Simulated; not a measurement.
# Mn4V4, r2SCAN: a self-consistent calculation at fixed positions

Program: an electronic-structure code (development build), plane waves with its own PAW datasets. The cell is strained, with displaced atoms. It was generated, and needn't be a real material.

## Input

Lengths are in Å, energies in eV and positions fractional. Keys for the starting density, mixing and convergence are left out.

```yaml
crystal:
  lattice:
    - [2.746562, 0.023524, -2.733769]
    - [0.026434, 5.640624, -0.020615]
    - [2.834849, 0.00291, 2.822056]
  atoms:
    - { symbol: Mn, position: [0.967078, 0.022055, 0.993546] }
    - { symbol: Mn, position: [0.962335, 0.508885, 0.998588] }
    - { symbol: Mn, position: [0.512358, 0.000853, 0.500431] }
    - { symbol: Mn, position: [0.462381, 0.497299, 0.516887] }
    - { symbol: V, position: [0.9652, 0.245072, 0.49519] }
    - { symbol: V, position: [0.001687, 0.730324, 0.509909] }
    - { symbol: V, position: [0.502776, 0.251756, 0.996467] }
    - { symbol: V, position: [0.512266, 0.751978, 0.980372] }
kpoints:
  mp_grid: { grid: [5, 3, 5], shift: [0.0, 0.0, 0.0] }
magnetization:
  spin_polarized: false
scf:
  occupations: { method: fermi_dirac, width: 0.087 }
  lower_state_search: "off"
hamiltonian:
  pseudopotentials: { kind: paw }
  xc: r2scan
basis:
  ecutwfc: 500
```

## Result

- Free energy: -27284.2027 eV per cell, -3410.5253 eV per atom (its zero depends on the PAW datasets)
- Energy extrapolated to zero smearing: -27284.1747 eV per cell
- Valence electrons: 112
- k-points at the start of the run: 38
- Spin: not polarised

Electrons near each atom are the smooth valence density's integral over a sphere (radii in Å: Mn 1.40, V 1.40). The spheres may overlap, only waves up to 11 Å⁻¹ are summed, and the values aren't ionic charges.

| Atom | Electrons |
|---|---|
| Mn 1 | 15.48 |
| Mn 2 | 15.55 |
| Mn 3 | 15.43 |
| Mn 4 | 15.53 |
| V 5 | 13.08 |
| V 6 | 13.02 |
| V 7 | 13.11 |
| V 8 | 13.03 |

Long-wave Fourier components of the smooth valence density, as its integral over the cell times exp(-iG·r), in electrons:

| h k l | d, Å | Re | Im |
|---|---|---|---|
| 0 1 0 | 5.640 | -1.13 | -1.49 |
| 0 0 1 | 4.000 | 0.01 | 3.71 |
| 1 0 0 | 3.875 | -0.43 | 6.39 |
| 0 1 1 | 3.265 | -0.97 | -1.52 |
| 0 1 -1 | 3.261 | 2.32 | 0.21 |
| 1 1 0 | 3.212 | 0.49 | 2.69 |
| 1 -1 0 | 3.176 | -2.72 | 3.62 |
| 0 2 0 | 2.820 | 8.14 | -5.78 |
| 1 0 1 | 2.790 | 7.82 | 3.62 |
| 1 0 -1 | 2.777 | 7.58 | 6.54 |
| 1 1 1 | 2.510 | -1.17 | -3.16 |
| 1 1 -1 | 2.499 | -0.78 | -5.21 |
| 1 -1 1 | 2.491 | 2.40 | -1.00 |
| 1 -1 -1 | 2.484 | 3.16 | -3.45 |

This state isn't known to be the ground state.
